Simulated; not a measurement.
# Ni2SnMn, r2SCAN: a self-consistent calculation at fixed positions

Program: an electronic-structure code (development build), plane waves with its own PAW datasets. The cell is strained, with displaced atoms. It was generated, and needn't be a real material.

## Input

Lengths are in Å, energies in eV and positions fractional. Keys for the starting density, mixing and convergence are left out.

```yaml
crystal:
  lattice:
    - [-0.038637, 2.827753, 2.92157]
    - [3.09773, -0.063297, 2.94623]
    - [3.096439, 2.851122, -0.062006]
  atoms:
    - { symbol: Ni, position: [0.283201, 0.243867, 0.23751] }
    - { symbol: Ni, position: [0.76144, 0.702622, 0.773827] }
    - { symbol: Sn, position: [0.473316, 0.505315, 0.523684] }
    - { symbol: Mn, position: [0.997856, 0.000404, 0.986007] }
kpoints:
  mp_grid: { grid: [5, 5, 5], shift: [0.5, 0.0, 0.0] }
magnetization:
  spin_polarized: false
scf:
  occupations: { method: fermi_dirac, width: 0.0194 }
  lower_state_search: "off"
hamiltonian:
  pseudopotentials: { kind: paw }
  xc: r2scan
basis:
  ecutwfc: 500
```

## Result

- Free energy: -21631.5549 eV per cell, -5407.8887 eV per atom (its zero depends on the PAW datasets)
- Energy extrapolated to zero smearing: -21631.5485 eV per cell
- Valence electrons: 65
- k-points at the start of the run: 63
- Spin: not polarised

Electrons near each atom are the smooth valence density's integral over a sphere (radii in Å: Ni 1.38, Sn 1.40, Mn 1.40). The spheres may overlap, only waves up to 11 Å⁻¹ are summed, and the values aren't ionic charges.

| Atom | Electrons |
|---|---|
| Ni 1 | 17.92 |
| Ni 2 | 17.94 |
| Sn 3 | 12.63 |
| Mn 4 | 14.59 |

Long-wave Fourier components of the smooth valence density, as its integral over the cell times exp(-iG·r), in electrons:

| h k l | d, Å | Re | Im |
|---|---|---|---|
| 0 1 0 | 3.477 | -1.56 | -0.36 |
| 0 0 1 | 3.473 | 5.54 | 2.24 |
| 1 0 0 | 3.433 | 0.34 | -1.09 |
| 1 1 1 | 3.376 | 4.55 | 1.21 |
| 0 1 1 | 3.116 | -8.66 | -4.32 |
| 1 1 0 | 2.964 | -8.29 | 0.46 |
| 1 0 1 | 2.870 | -8.40 | 5.89 |
| 1 0 -1 | 2.161 | 35.3 | -1.12 |
| 1 2 1 | 2.134 | 34.9 | 3.95 |
| 1 -1 0 | 2.126 | 34.4 | -5.43 |
| 1 1 2 | 2.097 | 34.9 | -0.39 |
| 0 1 -1 | 2.093 | 33.9 | 4.21 |
| 2 1 1 | 2.032 | 33.5 | -1.45 |
| 1 -1 -1 | 1.863 | 3.46 | -2.39 |

This state isn't known to be the ground state.
